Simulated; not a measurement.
# AlBiNi2O10P2, r2SCAN: a self-consistent calculation at fixed positions

Program: an electronic-structure code (development build), plane waves with its own PAW datasets. The cell is a crystal's, with a point defect. It was generated, and needn't be a real material.

## Input

Lengths are in Å, energies in eV and positions fractional. Keys for the starting density, mixing and convergence are left out.

```yaml
crystal:
  lattice:
    - [3.530034, 5.063936, 0.080189]
    - [-3.537756, 5.195544, 0.026171]
    - [-1.695876, -0.426925, 4.632614]
  atoms:
    - { symbol: Al, position: [0.941694, 0.30479, 0.917677] }
    - { symbol: Bi, position: [0.055461, 0.715631, 0.09944] }
    - { symbol: Ni, position: [0.719536, 0.140113, 0.282285] }
    - { symbol: Ni, position: [0.279126, 0.835823, 0.680359] }
    - { symbol: O, position: [0.920266, 0.017207, 0.713703] }
    - { symbol: O, position: [0.04851, 0.023257, 0.243716] }
    - { symbol: P, position: [0.396998, 0.304659, 0.651896] }
    - { symbol: P, position: [0.614712, 0.690064, 0.33555] }
    - { symbol: O, position: [0.22176, 0.543034, 0.634756] }
    - { symbol: O, position: [0.773981, 0.453188, 0.4219] }
    - { symbol: O, position: [0.268663, 0.143, 0.783837] }
    - { symbol: O, position: [0.726319, 0.846408, 0.249752] }
    - { symbol: O, position: [0.443703, 0.262152, 0.397219] }
    - { symbol: O, position: [0.515065, 0.800208, 0.584812] }
    - { symbol: O, position: [0.5891, 0.288124, 0.908762] }
    - { symbol: O, position: [0.426172, 0.700103, 0.099715] }
kpoints:
  mp_grid: { grid: [4, 3, 4], shift: [0.0, 0.0, 0.5] }
magnetization:
  spin_polarized: false
scf:
  occupations: { method: fermi_dirac }
  lower_state_search: "off"
hamiltonian:
  pseudopotentials: { kind: paw }
  xc: r2scan
basis:
  ecutwfc: 500
```

## Result

- Free energy: -31841.6114 eV per cell, -1990.1007 eV per atom (its zero depends on the PAW datasets)
- Energy extrapolated to zero smearing: -31841.4638 eV per cell
- Valence electrons: 124
- k-points at the start of the run: 24
- Spin: not polarised

Electrons near each atom are the smooth valence density's integral over a sphere (radii in Å: Al 1.40, Bi 1.40, Ni 1.38, O 0.95, P 1.39). The spheres may overlap, only waves up to 11 Å⁻¹ are summed, and the values aren't ionic charges.

| Atom | Electrons |
|---|---|
| Al 1 | 1.90 |
| Bi 2 | 12.79 |
| Ni 3 | 18.57 |
| Ni 4 | 18.79 |
| O 5 | 5.64 |
| O 6 | 5.71 |
| P 7 | 10.81 |
| P 8 | 11.43 |
| O 9 | 6.02 |
| O 10 | 6.08 |
| O 11 | 5.81 |
| O 12 | 6.10 |
| O 13 | 6.11 |
| O 14 | 6.03 |
| O 15 | 6.10 |
| O 16 | 6.17 |

Long-wave Fourier components of the smooth valence density, as its integral over the cell times exp(-iG·r), in electrons:

| h k l | d, Å | Re | Im |
|---|---|---|---|
| 0 1 0 | 5.703 | 18.5 | 9.76 |
| 1 0 0 | 5.460 | -8.52 | -3.23 |
| 1 1 0 | 5.109 | 27.3 | 11.0 |
| 0 0 1 | 4.650 | -11.2 | -6.50 |
| 1 0 -1 | 4.288 | -25.8 | 3.61 |
| 0 1 1 | 4.118 | -8.94 | 2.41 |
| 1 1 -1 | 3.600 | -16.7 | 8.29 |
| 1 -1 0 | 3.328 | -17.2 | -2.79 |
| 1 1 1 | 3.298 | 18.3 | 8.48 |
| 1 -1 -1 | 3.278 | -3.31 | -4.25 |
| 0 1 -1 | 3.244 | 5.62 | 3.96 |
| 1 2 0 | 3.092 | 30.2 | -0.57 |
| 1 0 1 | 3.083 | 40.7 | -3.70 |
| 2 1 0 | 2.975 | -8.25 | 5.92 |

This state isn't known to be the ground state.
